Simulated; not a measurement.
# K4O6Pb4, a composed functional: a self-consistent calculation at fixed positions

Program: an electronic-structure code (development build), plane waves with its own PAW datasets. The cell matches entry 1527769 of the Crystallography Open Database, at 1.033 times its volume per atom.

## Input

Lengths are in Å, energies in eV and positions fractional. Keys for the starting density, mixing and convergence are left out.

```yaml
crystal:
  lattice:
    - [-4.25591284, 4.25591284, 4.25591284]
    - [4.25591284, -4.25591284, 4.25591284]
    - [4.25591284, 4.25591284, -4.25591284]
  atoms:
    - { symbol: K, position: [0.0464, 0.0464, 0.0464] }
    - { symbol: K, position: [0.5, 0.0, 0.4536] }
    - { symbol: K, position: [0.4536, 0.5, 0.0] }
    - { symbol: K, position: [0.0, 0.4536, 0.5] }
    - { symbol: O, position: [0.25, 0.5387, 0.2887] }
    - { symbol: O, position: [0.75, 0.9613, 0.2113] }
    - { symbol: O, position: [0.2887, 0.25, 0.5387] }
    - { symbol: O, position: [0.2113, 0.75, 0.9613] }
    - { symbol: O, position: [0.5387, 0.2887, 0.25] }
    - { symbol: O, position: [0.9613, 0.2113, 0.75] }
    - { symbol: Pb, position: [0.5124, 0.5124, 0.5124] }
    - { symbol: Pb, position: [0.5, 0.0, 0.9876] }
    - { symbol: Pb, position: [0.9876, 0.5, 0.0] }
    - { symbol: Pb, position: [0.0, 0.9876, 0.5] }
kpoints:
  mp_grid: { grid: [3, 3, 3], shift: [0.0, 0.0, 0.0] }
magnetization:
  spin_polarized: false
scf:
  occupations: { method: fermi_dirac, width: 0.0783 }
  lower_state_search: "off"
hamiltonian:
  pseudopotentials: { kind: paw }
  xc: { exchange: { rpbe: 0.15, slater: 0.85 }, correlation: pbe }
basis:
  ecutwfc: 420
```

## Result

- Free energy: -55519.6801 eV per cell, -3965.6914 eV per atom (its zero depends on the PAW datasets)
- Energy extrapolated to zero smearing: -55519.6801 eV per cell
- Valence electrons: 128
- k-points at the start of the run: 4
- Spin: not polarised

Electrons near each atom are the smooth valence density's integral over a sphere (radii in Å: K 1.40, O 0.95, Pb 1.40). The spheres may overlap, only waves up to 11 Å⁻¹ are summed, and the values aren't ionic charges.

| Atom | Electrons |
|---|---|
| K 1 | 7.85 |
| K 2 | 7.85 |
| K 3 | 7.85 |
| K 4 | 7.85 |
| O 5 | 5.54 |
| O 6 | 5.54 |
| O 7 | 5.54 |
| O 8 | 5.54 |
| O 9 | 5.54 |
| O 10 | 5.54 |
| Pb 11 | 12.08 |
| Pb 12 | 12.08 |
| Pb 13 | 12.08 |
| Pb 14 | 12.08 |

Long-wave Fourier components of the smooth valence density, as its integral over the cell times exp(-iG·r), in electrons:

| h k l | d, Å | Re | Im |
|---|---|---|---|
| 0 0 1 | 6.019 | 0.00 | -10.8 |
| 0 1 0 | 6.019 | 0.00 | -10.8 |
| 0 1 -1 | 6.019 | 0.00 | 10.8 |
| 1 0 0 | 6.019 | 0.00 | -10.8 |
| 1 0 -1 | 6.019 | 0.00 | -10.8 |
| 1 -1 0 | 6.019 | 0.00 | 10.8 |
| 1 1 -1 | 4.256 | -23.8 | 0.00 |
| 1 -1 1 | 4.256 | -23.8 | 0.00 |
| 1 -1 -1 | 4.256 | -23.8 | 0.00 |
| 0 1 1 | 3.475 | 3.47 | 7.38 |
| 0 1 -2 | 3.475 | 3.47 | 7.38 |
| 0 2 -1 | 3.475 | -3.47 | 7.38 |
| 1 0 1 | 3.475 | 3.47 | 7.38 |
| 1 0 -2 | 3.475 | -3.47 | -7.38 |

This state isn't known to be the ground state.
